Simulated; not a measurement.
# Se4HgIn2, r2SCAN: a self-consistent calculation at fixed positions

Program: an electronic-structure code (development build), plane waves with its own PAW datasets. The cell is a slab in vacuum. It was generated, and needn't be a real material.

## Input

Lengths are in Å, energies in eV and positions fractional. Keys for the starting density, mixing and convergence are left out.

```yaml
crystal:
  lattice:
    - [5.841582, 0.0, 0.0]
    - [-2.919683, -6.666939, 0.0]
    - [0.0, 0.0, 17.023594]
  atoms:
    - { symbol: Se, position: [0.201999, 0.997887, 0.207117] }
    - { symbol: Se, position: [0.924349, 0.387146, 0.102469] }
    - { symbol: Se, position: [0.630921, 0.729912, 0.019923] }
    - { symbol: Se, position: [0.623893, 0.615581, 0.280036] }
    - { symbol: Hg, position: [0.98924, 0.105431, 0.09698] }
    - { symbol: In, position: [0.38403, 0.716233, 0.145354] }
    - { symbol: In, position: [0.630816, 0.25921, 0.233825] }
kpoints:
  mp_grid: { grid: [4, 3, 1], shift: [0.5, 0.5, 0.0] }
magnetization:
  spin_polarized: false
scf:
  occupations: { method: fermi_dirac, width: 0.0384 }
  lower_state_search: "off"
hamiltonian:
  pseudopotentials: { kind: paw }
  xc: r2scan
basis:
  ecutwfc: 500
```

## Result

- Free energy: -46963.9022 eV per cell, -6709.1289 eV per atom (its zero depends on the PAW datasets)
- Energy extrapolated to zero smearing: -46963.9020 eV per cell
- Valence electrons: 110
- k-points at the start of the run: 6
- Spin: not polarised

Electrons near each atom are the smooth valence density's integral over a sphere (radii in Å: Se 1.40, Hg 1.40, In 1.40). The spheres may overlap, only waves up to 11 Å⁻¹ are summed, and the values aren't ionic charges.

| Atom | Electrons |
|---|---|
| Se 1 | 15.02 |
| Se 2 | 15.19 |
| Se 3 | 14.83 |
| Se 4 | 14.82 |
| Hg 5 | 18.74 |
| In 6 | 11.25 |
| In 7 | 11.33 |

Long-wave Fourier components of the smooth valence density, as its integral over the cell times exp(-iG·r), in electrons:

| h k l | d, Å | Re | Im |
|---|---|---|---|
| 0 0 1 | 17.024 | 54.7 | -76.0 |
| 0 0 2 | 8.512 | -16.3 | -51.8 |
| 0 1 0 | 6.667 | 1.61 | 3.99 |
| 0 1 1 | 6.208 | 2.54 | -0.18 |
| 0 1 -1 | 6.208 | 7.91 | 3.37 |
| 0 0 3 | 5.675 | -11.9 | -7.31 |
| 1 0 0 | 5.351 | -1.17 | 15.0 |
| 1 -1 0 | 5.350 | 16.1 | 10.1 |
| 0 1 2 | 5.249 | -11.7 | -4.47 |
| 0 1 -2 | 5.249 | 9.56 | 16.7 |
| 1 0 1 | 5.105 | 16.1 | 10.5 |
| 1 0 -1 | 5.105 | 6.98 | 4.30 |
| 1 -1 1 | 5.104 | 0.53 | 14.1 |
| 1 -1 -1 | 5.104 | 9.67 | 27.9 |

This state isn't known to be the ground state.
